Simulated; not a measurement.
# Ir5PMn, PBE: a self-consistent calculation at fixed positions

Program: an electronic-structure code (development build), plane waves with its own PAW datasets. The cell is a known structure type with other elements put in, then strained and with its atoms displaced. It was generated, and needn't be a real material.

## Input

Lengths are in Å, energies in eV and positions fractional. Keys for the starting density, mixing and convergence are left out.

```yaml
crystal:
  lattice:
    - [3.707208, 0.020948, 0.167625]
    - [0.020948, 3.730856, -0.093661]
    - [0.302426, -0.168982, 6.813121]
  atoms:
    - { symbol: Ir, position: [0.980539, 0.45784, 0.257869] }
    - { symbol: Ir, position: [0.521122, 0.032221, 0.246356] }
    - { symbol: Ir, position: [0.040492, 0.467698, 0.72905] }
    - { symbol: Ir, position: [0.486172, 0.989736, 0.743461] }
    - { symbol: Ir, position: [0.031868, 0.023799, 0.007964] }
    - { symbol: P, position: [0.962375, 0.026706, 0.498728] }
    - { symbol: Mn, position: [0.485472, 0.511056, 0.992051] }
kpoints:
  mp_grid: { grid: [5, 5, 3], shift: [0.0, 0.0, 0.0] }
magnetization:
  spin_polarized: false
scf:
  occupations: { method: gaussian, width: 0.0307 }
  lower_state_search: "off"
hamiltonian:
  pseudopotentials: { kind: paw }
  xc: pbe
basis:
  ecutwfc: 420
```

## Result

- Free energy: -64327.6959 eV per cell, -9189.6708 eV per atom (its zero depends on the PAW datasets)
- Energy extrapolated to zero smearing: -64327.6943 eV per cell
- Valence electrons: 105
- k-points at the start of the run: 38
- Spin: not polarised

Electrons near each atom are the smooth valence density's integral over a sphere (radii in Å: Ir 1.40, P 1.39, Mn 1.40). The spheres may overlap, only waves up to 11 Å⁻¹ are summed, and the values aren't ionic charges.

| Atom | Electrons |
|---|---|
| Ir 1 | 16.71 |
| Ir 2 | 16.66 |
| Ir 3 | 16.48 |
| Ir 4 | 16.61 |
| Ir 5 | 16.94 |
| P 6 | 5.44 |
| Mn 7 | 15.42 |

Long-wave Fourier components of the smooth valence density, as its integral over the cell times exp(-iG·r), in electrons:

| h k l | d, Å | Re | Im |
|---|---|---|---|
| 0 0 1 | 6.786 | 21.9 | -0.20 |
| 0 1 0 | 3.727 | 2.85 | -8.55 |
| 1 0 0 | 3.696 | 1.93 | -3.82 |
| 0 0 2 | 3.393 | -19.5 | -3.18 |
| 1 0 1 | 3.376 | 2.32 | -4.87 |
| 0 1 -1 | 3.339 | 3.09 | 0.86 |
| 0 1 1 | 3.199 | -4.21 | -1.09 |
| 1 0 -1 | 3.130 | -10.0 | -1.71 |
| 1 1 0 | 2.644 | -14.4 | -4.00 |
| 1 0 2 | 2.619 | -0.12 | -3.67 |
| 1 -1 0 | 2.605 | -14.1 | 5.86 |
| 0 1 -2 | 2.575 | -0.02 | 5.71 |
| 1 -1 1 | 2.517 | 14.8 | 0.90 |
| 1 1 1 | 2.487 | 17.3 | -3.22 |

This state isn't known to be the ground state.
